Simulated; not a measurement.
# HF2Na, a composed functional: a self-consistent calculation at fixed positions

Program: an electronic-structure code (development build), plane waves with its own PAW datasets. The cell matches entry 1541847 of the Crystallography Open Database, at 1.014 times its volume per atom.

## Input

Lengths are in Å, energies in eV and positions fractional. Keys for the starting density, mixing and convergence are left out.

```yaml
crystal:
  lattice:
    - [1.745145, 3.022678, 0.0]
    - [-1.745145, 3.022678, 0.0]
    - [0.0, -2.015115, 4.604822]
  atoms:
    - { symbol: H, position: [0.5, 0.5, 0.5] }
    - { symbol: F, position: [0.4176, 0.4176, 0.2528] }
    - { symbol: F, position: [0.5824, 0.5824, 0.7472] }
    - { symbol: Na, position: [0.0, 0.0, 0.0] }
kpoints:
  mp_grid: { grid: [4, 4, 3], shift: [0, 0, 0] }
magnetization:
  spin_polarized: false
scf:
  occupations: { method: fermi_dirac }
hamiltonian:
  pseudopotentials: { kind: paw }
  xc:
    exchange: hjs_pbesol
    correlation: pbesol
    exx: { coeff: 0.265, omega: 0.172 }
basis:
  ecutwfc: 420
```

## Result

The hybrid ran on the mesh above. Its free energy and density were then corrected to a 6×6×4 mesh, by adding the change that a PBEsol run showed between the two meshes.

- Free energy: -3104.3752 eV per cell, -776.0938 eV per atom (its zero depends on the PAW datasets)
- Valence electrons: 24
- k-points at the start of the run: 17
- Spin: not polarised

Electrons near each atom are the smooth valence density's integral over a sphere (radii in Å: H 0.66, F 0.96, Na 1.40). The spheres may overlap, only waves up to 11 Å⁻¹ are summed, and the values aren't ionic charges.

| Atom | Electrons |
|---|---|
| H 1 | 0.91 |
| F 2 | 6.81 |
| F 3 | 6.81 |
| Na 4 | 8.36 |

Long-wave Fourier components of the smooth valence density, as its integral over the cell times exp(-iG·r), in electrons:

| h k l | d, Å | Re | Im |
|---|---|---|---|
| 0 0 1 | 4.605 | 6.77 | 0.00 |
| 0 1 0 | 2.953 | -3.36 | 0.00 |
| 1 0 0 | 2.953 | -3.36 | 0.00 |
| 1 1 -1 | 2.953 | -3.36 | 0.00 |
| 0 1 -1 | 2.769 | 12.3 | 0.00 |
| 1 1 0 | 2.769 | 12.3 | 0.00 |
| 1 0 -1 | 2.769 | 12.3 | 0.00 |
| 0 0 2 | 2.302 | -3.08 | 0.00 |
| 0 1 1 | 2.275 | 1.80 | 0.00 |
| 1 1 -2 | 2.275 | 1.80 | 0.00 |
| 1 0 1 | 2.275 | 1.80 | 0.00 |
| 0 1 -2 | 2.039 | 12.1 | 0.00 |
| 1 0 -2 | 2.039 | 12.1 | 0.00 |
| 1 1 1 | 2.039 | 12.1 | 0.00 |

This state isn't known to be the ground state.
